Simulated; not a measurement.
# Bi2Se2S, PBE: a self-consistent calculation at fixed positions

Program: an electronic-structure code (development build), plane waves with its own PAW datasets. The cell is a known structure type with other elements put in, then strained and with its atoms displaced. It was generated, and needn't be a real material.

## Input

Lengths are in Å, energies in eV and positions fractional. Keys for the starting density, mixing and convergence are left out.

```yaml
crystal:
  lattice:
    - [4.09829, 0.027281, -0.083553]
    - [-2.025519, 3.834093, -0.001562]
    - [-2.236392, 1.152071, 9.91199]
  atoms:
    - { symbol: Bi, position: [0.140861, 0.927391, 0.317448] }
    - { symbol: Bi, position: [0.921376, 0.073938, 0.678488] }
    - { symbol: Se, position: [0.682731, 0.274497, 0.182104] }
    - { symbol: Se, position: [0.281898, 0.740975, 0.853899] }
    - { symbol: S, position: [0.473147, 0.508518, 0.504739] }
kpoints:
  mp_grid: { grid: [5, 5, 2], shift: [0.0, 0.5, 0.0] }
magnetization:
  spin_polarized: false
scf:
  occupations: { method: fermi_dirac, width: 0.0288 }
  lower_state_search: "off"
hamiltonian:
  pseudopotentials: { kind: paw }
  xc: pbe
basis:
  ecutwfc: 420
```

## Result

- Free energy: -36634.6728 eV per cell, -7326.9346 eV per atom (its zero depends on the PAW datasets)
- Energy extrapolated to zero smearing: -36634.6728 eV per cell
- Valence electrons: 68
- k-points at the start of the run: 26
- Spin: not polarised

Electrons near each atom are the smooth valence density's integral over a sphere (radii in Å: Bi 1.40, Se 1.40, S 1.32). The spheres may overlap, only waves up to 11 Å⁻¹ are summed, and the values aren't ionic charges.

| Atom | Electrons |
|---|---|
| Bi 1 | 12.69 |
| Bi 2 | 12.62 |
| Se 3 | 14.99 |
| Se 4 | 14.85 |
| S 5 | 5.21 |

Long-wave Fourier components of the smooth valence density, as its integral over the cell times exp(-iG·r), in electrons:

| h k l | d, Å | Re | Im |
|---|---|---|---|
| 0 0 1 | 9.877 | -1.61 | -1.72 |
| 0 0 2 | 4.938 | -22.6 | 2.33 |
| 0 1 0 | 3.826 | 11.1 | 0.22 |
| 0 1 1 | 3.703 | -17.9 | 3.26 |
| 1 0 0 | 3.587 | 3.27 | -4.08 |
| 1 -1 -1 | 3.582 | 5.70 | -4.06 |
| 1 0 -1 | 3.567 | -15.1 | -5.49 |
| 1 -1 0 | 3.476 | -11.1 | -4.14 |
| 0 1 -1 | 3.446 | 8.20 | 1.36 |
| 0 0 3 | 3.292 | -8.09 | 8.54 |
| 1 -1 -2 | 3.267 | 3.63 | 11.2 |
| 1 0 1 | 3.204 | 2.99 | 3.15 |
| 0 1 2 | 3.194 | -36.2 | 5.09 |
| 1 0 -2 | 3.163 | -33.3 | -2.36 |

This state isn't known to be the ground state.
